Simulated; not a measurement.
# Be2F2, PBEsol: a self-consistent calculation at fixed positions

Program: an electronic-structure code (development build), plane waves with its own PAW datasets. The cell is a known structure type with other elements put in, at an estimated volume. It was generated, and needn't be a real material.

## Input

Lengths are in Å, energies in eV and positions fractional. Keys for the starting density, mixing and convergence are left out.

```yaml
crystal:
  lattice:
    - [1.442269, 2.49808, 0.0]
    - [-1.442269, 2.49808, 0.0]
    - [0.0, 0.0, 4.680318]
  atoms:
    - { symbol: Be, position: [0.33333, 0.33334, 0.0] }
    - { symbol: Be, position: [0.66666, 0.66667, 0.5] }
    - { symbol: F, position: [0.33333, 0.33334, 0.3799] }
    - { symbol: F, position: [0.66666, 0.66667, 0.8799] }
kpoints:
  mp_grid: { grid: [7, 7, 4], shift: [0.0, 0.0, 0.0] }
magnetization:
  spin_polarized: false
scf:
  occupations: { method: fermi_dirac }
  lower_state_search: "off"
hamiltonian:
  pseudopotentials: { kind: paw }
  xc: pbesol
basis:
  ecutwfc: 420
```

## Result

- Free energy: -1779.0472 eV per cell, -444.7618 eV per atom (its zero depends on the PAW datasets)
- Energy extrapolated to zero smearing: -1779.0332 eV per cell
- Valence electrons: 18
- k-points at the start of the run: 24
- Spin: not polarised

Electrons near each atom are the smooth valence density's integral over a sphere (radii in Å: Be 1.31, F 0.96). The spheres may overlap, only waves up to 11 Å⁻¹ are summed, and the values aren't ionic charges.

| Atom | Electrons |
|---|---|
| Be 1 | 2.93 |
| Be 2 | 2.93 |
| F 3 | 6.79 |
| F 4 | 6.79 |

Long-wave Fourier components of the smooth valence density, as its integral over the cell times exp(-iG·r), in electrons:

| h k l | d, Å | Re | Im |
|---|---|---|---|
| 0 1 0 | 2.498 | -4.94 | 0.00 |
| 1 0 0 | 2.498 | -4.94 | 0.00 |
| 1 1 0 | 2.498 | -4.94 | 0.00 |
| 0 0 2 | 2.340 | 0.88 | 9.02 |
| 0 1 1 | 2.204 | -5.14 | 5.29 |
| 0 1 -1 | 2.204 | 5.14 | 5.29 |
| 1 0 1 | 2.204 | -5.14 | 5.29 |
| 1 0 -1 | 2.204 | 5.14 | 5.29 |
| 1 1 1 | 2.204 | 5.14 | -5.29 |
| 1 1 -1 | 2.204 | -5.14 | -5.29 |
| 0 1 2 | 1.708 | -0.18 | -3.27 |
| 0 1 -2 | 1.708 | -0.18 | 3.27 |
| 1 0 2 | 1.708 | -0.18 | -3.27 |
| 1 0 -2 | 1.708 | -0.18 | 3.27 |

This state isn't known to be the ground state.
